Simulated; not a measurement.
# Cl6K2Mn, r2SCAN: a self-consistent calculation at fixed positions

Program: an electronic-structure code (development build), plane waves with its own PAW datasets. The cell is a slab in vacuum. It was generated, and needn't be a real material.

## Input

Lengths are in Å, energies in eV and positions fractional. Keys for the starting density, mixing and convergence are left out.

```yaml
crystal:
  lattice:
    - [6.915986, 0.0, 0.0]
    - [3.657462, -6.021325, 0.0]
    - [0.0, 0.0, 21.22064104]
  atoms:
    - { symbol: Cl, position: [0.536936, 0.518623, 0.59916982] }
    - { symbol: Cl, position: [0.332111, 0.883405, 0.46474536] }
    - { symbol: Cl, position: [0.876499, 0.879676, 0.46351884] }
    - { symbol: Cl, position: [0.072389, 0.547515, 0.59024211] }
    - { symbol: Cl, position: [0.863458, 0.374599, 0.45940391] }
    - { symbol: Cl, position: [0.503211, 0.071547, 0.5994466] }
    - { symbol: K, position: [0.379639, 0.373326, 0.46600982] }
    - { symbol: K, position: [0.024155, 0.064903, 0.59763419] }
    - { symbol: Mn, position: [0.030559, 0.073857, 0.4005534] }
kpoints:
  mp_grid: { grid: [3, 3, 1], shift: [0.0, 0.0, 0.0] }
magnetization:
  spin_polarized: false
scf:
  occupations: { method: gaussian, width: 0.1192 }
  lower_state_search: "off"
hamiltonian:
  pseudopotentials: { kind: paw }
  xc: r2scan
efield:
  axis: 3
  dipole_correction: true
  amplitude: 0.018
basis:
  ecutwfc: 500
```

## Result

- Free energy: -13495.5446 eV per cell, -1499.5050 eV per atom (its zero depends on the PAW datasets)
- Energy extrapolated to zero smearing: -13495.4803 eV per cell
- Valence electrons: 75
- k-points at the start of the run: 5
- Spin: not polarised

Electrons near each atom are the smooth valence density's integral over a sphere (radii in Å: Cl 1.28, K 1.40, Mn 1.40). The spheres may overlap, only waves up to 11 Å⁻¹ are summed, and the values aren't ionic charges.

| Atom | Electrons |
|---|---|
| Cl 1 | 6.01 |
| Cl 2 | 6.18 |
| Cl 3 | 6.13 |
| Cl 4 | 5.99 |
| Cl 5 | 6.20 |
| Cl 6 | 6.00 |
| K 7 | 7.79 |
| K 8 | 7.78 |
| Mn 9 | 14.20 |

Long-wave Fourier components of the smooth valence density, as the integral over the cell of the density times exp(-iG·r), in electrons:

| h k l | d, Å | Re | Im |
|---|---|---|---|
| 0 0 1 | 21.221 | -65.2 | 1.67 |
| 0 0 2 | 10.610 | 40.0 | -0.54 |
| 0 0 3 | 7.074 | -9.98 | -4.32 |
| 1 1 0 | 6.082 | 14.7 | -5.67 |
| 0 1 0 | 6.021 | 11.8 | -10.3 |
| 1 0 0 | 5.911 | 13.6 | -6.20 |
| 1 1 1 | 5.847 | -17.1 | -1.02 |
| 1 1 -1 | 5.847 | -7.20 | 9.34 |
| 0 1 1 | 5.793 | -11.3 | 2.21 |
| 0 1 -1 | 5.793 | -7.43 | 14.7 |
| 1 0 1 | 5.694 | -11.5 | -2.20 |
| 1 0 -1 | 5.694 | -10.8 | 13.0 |
| 0 0 4 | 5.305 | -13.8 | 11.4 |
| 1 1 2 | 5.277 | 13.3 | 8.10 |

This state isn't known to be the ground state. Spin polarisation was switched off, and a magnetic state may lie much lower.
